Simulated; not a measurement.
# Te2Ho2, PBE +U: a self-consistent calculation at fixed positions

Program: an electronic-structure code (development build), plane waves with its own PAW datasets. The cell matches entry 1539383 of the Crystallography Open Database, at 1.029 times its volume per atom.

## Input

Lengths are in Å, energies in eV and positions fractional. Keys for the starting density, mixing and convergence are left out.

```yaml
crystal:
  lattice:
    - [0.0, 3.07443054, 3.07443054]
    - [6.14886108, 0.0, 6.14886108]
    - [3.07443054, 3.07443054, 0.0]
  atoms:
    - { symbol: Te, position: [0.5, 0.25, 0.5] }
    - { symbol: Te, position: [0.5, 0.75, 0.5] }
    - { symbol: Ho, position: [0.0, 0.0, 0.0], spin: 4.0 }
    - { symbol: Ho, position: [0.0, 0.5, 0.0], spin: -4.0 }
kpoints:
  mp_grid: { grid: [5, 3, 5], shift: [0.5, 0.5, 0.5] }
magnetization:
  spin_polarized: true
scf:
  occupations: { method: fermi_dirac, width: 0.1436 }
hamiltonian:
  pseudopotentials: { kind: paw }
  xc: pbe
  hubbard:
    projectors: all-electron-ortho-atomic
    sites: [{ species: Ho, l: f, u: 3.47, j: 1.0 }]
basis:
  ecutwfc: 420
```

## Result

- Free energy: -36606.6200 eV per cell, -9151.6550 eV per atom (its zero depends on the PAW datasets)
- Energy extrapolated to zero smearing: -36606.5461 eV per cell
- Valence electrons: 74
- k-points at the start of the run: 38 (the crystal's symmetry wasn't imposed)
- Spin: collinear
- Total spin moment of the cell: about 0.0 μB

Electrons near each atom are the smooth valence density's integral over a sphere (radii in Å: Te 1.40, Ho 1.40). The spheres may overlap, only waves up to 11 Å⁻¹ are summed, and the values aren't ionic charges. The spin moments are the program's own, from other spheres that don't overlap.

| Atom | Electrons | Spin moment, μB |
|---|---|---|
| Te 1 | 14.31 | 0.00 |
| Te 2 | 14.31 | 0.00 |
| Ho 3 | 19.01 | 3.10 |
| Ho 4 | 19.01 | -3.10 |

Long-wave Fourier components of the smooth valence density, as its integral over the cell times exp(-iG·r), in electrons:

| h k l | d, Å | Re | Im |
|---|---|---|---|
| 0 0 1 | 3.550 | 8.59 | 0.00 |
| 0 2 0 | 3.550 | 8.59 | 0.00 |
| 1 0 0 | 3.550 | 8.59 | 0.00 |
| 1 2 1 | 3.550 | 8.58 | 0.00 |
| 0 2 1 | 3.074 | 47.0 | 0.00 |
| 1 0 1 | 3.074 | 47.0 | 0.00 |
| 1 2 0 | 3.074 | 47.0 | 0.00 |
| 0 2 -1 | 2.174 | 34.1 | 0.00 |
| 1 0 -1 | 2.174 | 34.1 | 0.00 |
| 1 2 2 | 2.174 | 34.1 | 0.00 |
| 1 -2 0 | 2.174 | 34.1 | 0.00 |
| 1 4 1 | 2.174 | 34.1 | 0.00 |
| 2 2 1 | 2.174 | 34.1 | 0.00 |
| 1 2 -1 | 1.854 | 6.62 | 0.00 |

This state isn't known to be the ground state. An open f shell has many self-consistent states, and a run often ends in a higher one.
